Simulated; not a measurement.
# In2Te4Ag2, a composed functional: a self-consistent calculation at fixed positions

Program: an electronic-structure code (development build), plane waves with its own PAW datasets. The cell is strained, with displaced atoms. It was generated, and needn't be a real material.

## Input

Lengths are in Å, energies in eV and positions fractional. Keys for the starting density, mixing and convergence are left out.

```yaml
crystal:
  lattice:
    - [-0.014778, 6.34967, 0.032264]
    - [6.337571, -0.014778, -0.016443]
    - [3.177457, 3.135933, -6.154466]
  atoms:
    - { symbol: In, position: [0.475977, 0.537125, 0.958853] }
    - { symbol: In, position: [0.271674, 0.801154, 0.446936] }
    - { symbol: Te, position: [0.407691, 0.391859, 0.736383] }
    - { symbol: Te, position: [0.612209, 0.139007, 0.258759] }
    - { symbol: Te, position: [0.891392, 0.906666, 0.738788] }
    - { symbol: Te, position: [0.060545, 0.675283, 0.251464] }
    - { symbol: Ag, position: [0.984196, 0.986155, 0.997005] }
    - { symbol: Ag, position: [0.72963, 0.225276, 0.55234] }
kpoints:
  mp_grid: { grid: [3, 3, 3], shift: [0.5, 0.0, 0.5] }
magnetization:
  spin_polarized: false
scf:
  occupations: { method: cold, width: 0.1215 }
  lower_state_search: "off"
hamiltonian:
  pseudopotentials: { kind: paw }
  xc: { exchange: r2scan, correlation: pbesol }
basis:
  ecutwfc: 500
```

## Result

- Free energy: -54483.9924 eV per cell, -6810.4991 eV per atom (its zero depends on the PAW datasets)
- Energy extrapolated to zero smearing: -54483.9924 eV per cell
- Valence electrons: 128
- k-points at the start of the run: 14
- Spin: not polarised

Electrons near each atom are the smooth valence density's integral over a sphere (radii in Å: In 1.40, Te 1.40, Ag 1.40). The spheres may overlap, only waves up to 11 Å⁻¹ are summed, and the values aren't ionic charges.

| Atom | Electrons |
|---|---|
| In 1 | 11.48 |
| In 2 | 11.54 |
| Te 3 | 14.38 |
| Te 4 | 14.26 |
| Te 5 | 14.36 |
| Te 6 | 14.33 |
| Ag 7 | 18.37 |
| Ag 8 | 18.31 |

Long-wave Fourier components of the smooth valence density, as its integral over the cell times exp(-iG·r), in electrons:

| h k l | d, Å | Re | Im |
|---|---|---|---|
| 0 0 1 | 6.162 | -1.89 | 4.97 |
| 1 0 0 | 5.668 | 3.87 | 10.8 |
| 0 1 1 | 5.648 | 11.3 | 6.07 |
| 0 1 0 | 5.624 | 15.5 | -1.74 |
| 1 0 1 | 5.621 | 4.56 | -11.6 |
| 1 -1 0 | 4.496 | 2.55 | -7.75 |
| 1 1 1 | 4.475 | 0.20 | 12.6 |
| 1 -1 -1 | 3.651 | 53.1 | -36.6 |
| 1 1 0 | 3.627 | 49.7 | 44.7 |
| 1 1 2 | 3.615 | 39.6 | -39.8 |
| 1 -1 1 | 3.613 | 32.0 | 45.6 |
| 1 0 -1 | 3.465 | 13.9 | -0.90 |
| 0 1 2 | 3.455 | -5.90 | -4.68 |
| 0 1 -1 | 3.439 | -7.43 | 12.5 |

This state isn't known to be the ground state.
